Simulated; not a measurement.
# Se6P2Hg2, r2SCANh: a self-consistent calculation at fixed positions

Program: an electronic-structure code (development build), plane waves with its own PAW datasets. The cell is a known structure type with other elements put in, then strained and with its atoms displaced. It was generated, and needn't be a real material.

## Input

Lengths are in Å, energies in eV and positions fractional. Keys for the starting density, mixing and convergence are left out.

```yaml
crystal:
  lattice:
    - [6.591655, 0.087429, 0.178847]
    - [-3.139442, 5.732744, 0.192901]
    - [-1.871072, -1.757257, 6.860963]
  atoms:
    - { symbol: Se, position: [0.072013, 0.300191, 0.195735] }
    - { symbol: Se, position: [0.979466, 0.735766, 0.83547] }
    - { symbol: Se, position: [0.308703, 0.239746, 0.743443] }
    - { symbol: Se, position: [0.691646, 0.759578, 0.266361] }
    - { symbol: Se, position: [0.54062, 0.126792, 0.252317] }
    - { symbol: Se, position: [0.520363, 0.937333, 0.759422] }
    - { symbol: P, position: [0.482872, 0.474964, 0.352103] }
    - { symbol: P, position: [0.554617, 0.572119, 0.649165] }
    - { symbol: Hg, position: [0.887859, 0.243249, 0.659679] }
    - { symbol: Hg, position: [0.093166, 0.709155, 0.329662] }
kpoints:
  mp_grid: { grid: [2, 2, 2], shift: [0, 0, 0] }
magnetization:
  spin_polarized: false
scf:
  occupations: { method: fermi_dirac }
hamiltonian:
  pseudopotentials: { kind: paw }
  xc: r2scanh
basis:
  ecutwfc: 500
```

## Result

The hybrid ran on the mesh above. Its free energy and density were then corrected to a 3×3×3 mesh, by adding the change that an r2SCAN run showed between the two meshes.

- Free energy: -62036.9404 eV per cell, -6203.6940 eV per atom (its zero depends on the PAW datasets)
- Valence electrons: 146
- k-points at the start of the run: 8
- Spin: not polarised

Electrons near each atom are the smooth valence density's integral over a sphere (radii in Å: Se 1.40, P 1.39, Hg 1.40). The spheres may overlap, only waves up to 11 Å⁻¹ are summed, and the values aren't ionic charges.

| Atom | Electrons |
|---|---|
| Se 1 | 14.89 |
| Se 2 | 14.80 |
| Se 3 | 14.96 |
| Se 4 | 15.32 |
| Se 5 | 14.77 |
| Se 6 | 14.80 |
| P 7 | 5.21 |
| P 8 | 4.65 |
| Hg 9 | 18.46 |
| Hg 10 | 18.39 |

Long-wave Fourier components of the smooth valence density, as the integral over the cell of the density times exp(-iG·r), in electrons:

| h k l | d, Å | Re | Im |
|---|---|---|---|
| 0 0 1 | 6.985 | -12.2 | -1.74 |
| 0 1 0 | 5.668 | 8.54 | -3.59 |
| 1 -1 0 | 5.595 | -12.4 | 1.83 |
| 1 0 0 | 5.569 | 9.37 | 3.46 |
| 1 0 -1 | 5.162 | -0.11 | -2.10 |
| 0 1 -1 | 4.897 | -11.0 | -7.57 |
| 1 -1 -1 | 4.605 | 5.11 | -4.87 |
| 1 -1 1 | 4.162 | 7.16 | -3.08 |
| 0 1 1 | 4.030 | 16.1 | 12.5 |
| 1 0 1 | 3.836 | 3.13 | -4.56 |
| 0 0 2 | 3.492 | -76.2 | 5.30 |
| 1 0 -2 | 3.454 | 0.61 | -2.25 |
| 1 1 -1 | 3.330 | -21.7 | -0.79 |
| 0 1 -2 | 3.275 | 28.3 | 6.14 |

This state isn't known to be the ground state.
